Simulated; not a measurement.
# S2Sn2Br2, r2SCAN: a self-consistent calculation at fixed positions

Program: an electronic-structure code (development build), plane waves with its own PAW datasets. The cell is a known structure type with other elements put in, at an estimated volume. It was generated, and needn't be a real material.

## Input

Lengths are in Å, energies in eV and positions fractional. Keys for the starting density, mixing and convergence are left out.

```yaml
crystal:
  lattice:
    - [4.231455, 0.0, 0.0]
    - [0.0, 4.231455, 0.0]
    - [0.0, 0.0, 7.965277]
  atoms:
    - { symbol: S, position: [0.0, 0.5, 0.16] }
    - { symbol: S, position: [0.5, 0.0, 0.84] }
    - { symbol: Sn, position: [0.0, 0.0, 0.0] }
    - { symbol: Sn, position: [0.5, 0.5, 0.0] }
    - { symbol: Br, position: [0.0, 0.5, 0.64] }
    - { symbol: Br, position: [0.5, 0.0, 0.36] }
kpoints:
  mp_grid: { grid: [4, 4, 3], shift: [0.5, 0.5, 0.5] }
magnetization:
  spin_polarized: false
scf:
  occupations: { method: fermi_dirac }
  lower_state_search: "off"
hamiltonian:
  pseudopotentials: { kind: paw }
  xc: r2scan
basis:
  ecutwfc: 500
```

## Result

- Free energy: -19472.9316 eV per cell, -3245.4886 eV per atom (its zero depends on the PAW datasets)
- Energy extrapolated to zero smearing: -19472.8945 eV per cell
- Valence electrons: 54
- k-points at the start of the run: 6
- Spin: not polarised

Electrons near each atom are the smooth valence density's integral over a sphere (radii in Å: S 1.32, Sn 1.40, Br 1.40). The spheres may overlap, only waves up to 11 Å⁻¹ are summed, and the values aren't ionic charges.

| Atom | Electrons |
|---|---|
| S 1 | 5.46 |
| S 2 | 5.46 |
| Sn 3 | 12.50 |
| Sn 4 | 12.50 |
| Br 5 | 5.98 |
| Br 6 | 5.98 |

Long-wave Fourier components of the smooth valence density, as its integral over the cell times exp(-iG·r), in electrons:

| h k l | d, Å | Re | Im |
|---|---|---|---|
| 0 0 1 | 7.965 | 22.8 | 0.00 |
| 0 0 2 | 3.983 | 15.1 | 0.00 |
| 0 1 1 | 3.737 | 0.00 | -0.40 |
| 0 1 -1 | 3.737 | 0.00 | 0.40 |
| 1 0 1 | 3.737 | 0.00 | 0.40 |
| 1 0 -1 | 3.737 | 0.00 | -0.40 |
| 1 1 0 | 2.992 | 5.39 | 0.00 |
| 1 -1 0 | 2.992 | 5.39 | 0.00 |
| 0 1 2 | 2.900 | 0.00 | 9.76 |
| 0 1 -2 | 2.900 | 0.00 | -9.76 |
| 1 0 2 | 2.900 | 0.00 | -9.76 |
| 1 0 -2 | 2.900 | 0.00 | 9.76 |
| 1 1 1 | 2.801 | 15.8 | 0.00 |
| 1 1 -1 | 2.801 | 15.8 | 0.00 |

This state isn't known to be the ground state.
